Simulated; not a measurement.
# Si2S, PBEsol: a self-consistent calculation at fixed positions

Program: an electronic-structure code (development build), plane waves with its own PAW datasets. The cell is a known structure type with other elements put in, then strained and with its atoms displaced. It was generated, and needn't be a real material.

## Input

Lengths are in Å, energies in eV and positions fractional. Keys for the starting density, mixing and convergence are left out.

```yaml
crystal:
  lattice:
    - [-0.106391, 3.299034, -0.079883]
    - [3.415972, -0.106391, -0.04823]
    - [1.714293, 1.694876, -4.366944]
  atoms:
    - { symbol: Si, position: [0.335603, 0.33591, 0.335867] }
    - { symbol: Si, position: [0.671341, 0.668687, 0.665607] }
    - { symbol: S, position: [0.001849, 0.977223, 0.998345] }
kpoints:
  mp_grid: { grid: [6, 6, 4], shift: [0.0, 0.5, 0.0] }
magnetization:
  spin_polarized: false
scf:
  occupations: { method: fermi_dirac }
  lower_state_search: "off"
hamiltonian:
  pseudopotentials: { kind: paw }
  xc: pbesol
basis:
  ecutwfc: 420
```

## Result

- Free energy: -2126.7103 eV per cell, -708.9034 eV per atom (its zero depends on the PAW datasets)
- Energy extrapolated to zero smearing: -2126.6856 eV per cell
- Valence electrons: 14
- k-points at the start of the run: 72
- Spin: not polarised

Electrons near each atom are the smooth valence density's integral over a sphere (radii in Å: Si 1.40, S 1.32). The spheres may overlap, only waves up to 11 Å⁻¹ are summed, and the values aren't ionic charges.

| Atom | Electrons |
|---|---|
| Si 1 | 3.05 |
| Si 2 | 3.04 |
| S 3 | 5.26 |

Long-wave Fourier components of the smooth valence density, as its integral over the cell times exp(-iG·r), in electrons:

| h k l | d, Å | Re | Im |
|---|---|---|---|
| 0 0 1 | 4.298 | 1.82 | 0.05 |
| 0 1 1 | 3.203 | 1.68 | 0.46 |
| 0 1 0 | 3.137 | 1.64 | 0.41 |
| 1 0 1 | 3.125 | 1.66 | 0.03 |
| 1 0 0 | 3.025 | 1.64 | -0.01 |
| 1 -1 0 | 2.448 | 2.45 | -0.26 |
| 1 1 1 | 2.295 | 1.84 | 0.18 |
| 0 1 2 | 2.227 | 1.63 | 0.20 |
| 1 0 2 | 2.215 | 1.61 | 0.00 |
| 0 1 -1 | 2.162 | 1.37 | 0.16 |
| 0 0 2 | 2.149 | 1.07 | 0.03 |
| 1 -1 1 | 2.140 | 0.91 | -0.15 |
| 1 -1 -1 | 2.114 | 0.88 | -0.16 |
| 1 0 -1 | 2.111 | 1.19 | -0.02 |

This state isn't known to be the ground state.
